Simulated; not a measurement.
# Au4I4, PBE: a self-consistent calculation at fixed positions

Program: an electronic-structure code (development build), plane waves with its own PAW datasets. The cell is strained, with displaced atoms. It was generated, and needn't be a real material.

## Input

Lengths are in Å, energies in eV and positions fractional. Keys for the starting density, mixing and convergence are left out.

```yaml
crystal:
  lattice:
    - [4.319859, -0.060035, -0.011658]
    - [-0.060035, 4.388114, 0.05755]
    - [-0.036795, 0.181647, 13.921976]
  atoms:
    - { symbol: Au, position: [0.987598, 0.045528, 0.009502] }
    - { symbol: Au, position: [0.546661, 0.00717, 0.49603] }
    - { symbol: Au, position: [0.479256, 0.517938, 0.003201] }
    - { symbol: Au, position: [0.974866, 0.535952, 0.487845] }
    - { symbol: I, position: [0.209037, 0.201221, 0.156183] }
    - { symbol: I, position: [0.262228, 0.229566, 0.648238] }
    - { symbol: I, position: [0.741011, 0.721109, 0.35655] }
    - { symbol: I, position: [0.774952, 0.737866, 0.854164] }
kpoints:
  mp_grid: { grid: [4, 4, 2], shift: [0.5, 0.0, 0.0] }
magnetization:
  spin_polarized: false
scf:
  occupations: { method: fermi_dirac, width: 0.1308 }
  lower_state_search: "off"
hamiltonian:
  pseudopotentials: { kind: paw }
  xc: pbe
basis:
  ecutwfc: 420
```

## Result

- Free energy: -82647.5345 eV per cell, -10330.9418 eV per atom (its zero depends on the PAW datasets)
- Energy extrapolated to zero smearing: -82647.5342 eV per cell
- Valence electrons: 144
- k-points at the start of the run: 16
- Spin: not polarised

Electrons near each atom are the smooth valence density's integral over a sphere (radii in Å: Au 1.40, I 1.40). The spheres may overlap, only waves up to 11 Å⁻¹ are summed, and the values aren't ionic charges.

| Atom | Electrons |
|---|---|
| Au 1 | 17.95 |
| Au 2 | 17.88 |
| Au 3 | 17.78 |
| Au 4 | 18.08 |
| I 5 | 15.23 |
| I 6 | 15.06 |
| I 7 | 15.47 |
| I 8 | 15.10 |

Long-wave Fourier components of the smooth valence density, as its integral over the cell times exp(-iG·r), in electrons:

| h k l | d, Å | Re | Im |
|---|---|---|---|
| 0 0 1 | 13.918 | -0.84 | -3.66 |
| 0 0 2 | 6.959 | 50.9 | 1.57 |
| 0 0 3 | 4.639 | -0.62 | -6.92 |
| 0 1 0 | 4.386 | 2.10 | 0.59 |
| 1 0 0 | 4.319 | 4.06 | 6.11 |
| 0 1 1 | 4.215 | 0.85 | -5.03 |
| 0 1 -1 | 4.152 | 1.21 | -3.67 |
| 1 0 -1 | 4.130 | 3.39 | -4.06 |
| 1 0 1 | 4.119 | 3.91 | -9.43 |
| 0 1 2 | 3.755 | -46.6 | -8.06 |
| 1 0 -2 | 3.677 | 43.7 | 7.82 |
| 0 1 -2 | 3.667 | 43.6 | 12.1 |
| 1 0 2 | 3.662 | -45.5 | 6.90 |
| 0 0 4 | 3.480 | 13.8 | 4.70 |

This state isn't known to be the ground state.
